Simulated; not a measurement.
# ZrF2, r2SCAN: a self-consistent calculation at fixed positions

Program: an electronic-structure code (development build), plane waves with its own PAW datasets. The system is an isolated atom, molecule or cluster in a periodic box.

## Input

Lengths are in Å, energies in eV and positions fractional. Keys for the starting density, mixing and convergence are left out.

```yaml
crystal:
  lattice:
    - [15.280521, 0.0, 0.0]
    - [0.0, 14.075121, 0.0]
    - [0.0, 0.0, 13.000254]
  atoms:
    - { symbol: Zr, position: [0.500115279, 0.501443773, 0.501272686] }
    - { symbol: F, position: [0.620362447, 0.412149894, 0.553773365] }
    - { symbol: F, position: [0.379637553, 0.587850106, 0.446226635] }
kpoints:
  mp_grid: { grid: [1, 1, 1], shift: [0.0, 0.0, 0.0] }
magnetization:
  spin_polarized: false
scf:
  occupations: { method: cold, width: 0.0565 }
  lower_state_search: "off"
hamiltonian:
  pseudopotentials: { kind: paw }
  xc: r2scan
basis:
  ecutwfc: 500
```

## Result

- Free energy: -5811.0244 eV per cell, -1937.0081 eV per atom (its zero depends on the PAW datasets)
- Energy extrapolated to zero smearing: -5811.0170 eV per cell
- Valence electrons: 26
- k-points at the start of the run: 1
- Spin: not polarised

Electrons near each atom are the smooth valence density's integral over a sphere (radii in Å: Zr 1.40, F 0.96). The spheres may overlap, only waves up to 11 Å⁻¹ are summed, and the values aren't ionic charges.

| Atom | Electrons |
|---|---|
| Zr 1 | 9.67 |
| F 2 | 6.63 |
| F 3 | 6.63 |

Long-wave Fourier components of the smooth valence density, as its integral over the cell times exp(-iG·r), in electrons:

| h k l | d, Å | Re | Im |
|---|---|---|---|
| 1 0 0 | 15.280 | -21.5 | 0.01 |
| 0 1 0 | 14.075 | -23.2 | 0.10 |
| 0 0 1 | 13.000 | -24.5 | 0.09 |
| 1 1 0 | 10.353 | 24.6 | -0.10 |
| 1 -1 0 | 10.353 | 14.1 | 0.08 |
| 1 0 1 | 9.902 | 17.0 | -0.09 |
| 1 0 -1 | 9.902 | 23.6 | 0.07 |
| 0 1 1 | 9.550 | 24.4 | -0.17 |
| 0 1 -1 | 9.550 | 19.4 | -0.01 |
| 1 1 1 | 8.098 | -22.2 | 0.18 |
| 1 1 -1 | 8.098 | -24.2 | 0.02 |
| 1 -1 1 | 8.098 | -8.87 | 0.00 |
| 1 -1 -1 | 8.098 | -18.0 | -0.16 |
| 2 0 0 | 7.640 | 10.7 | -0.02 |

This state isn't known to be the ground state.
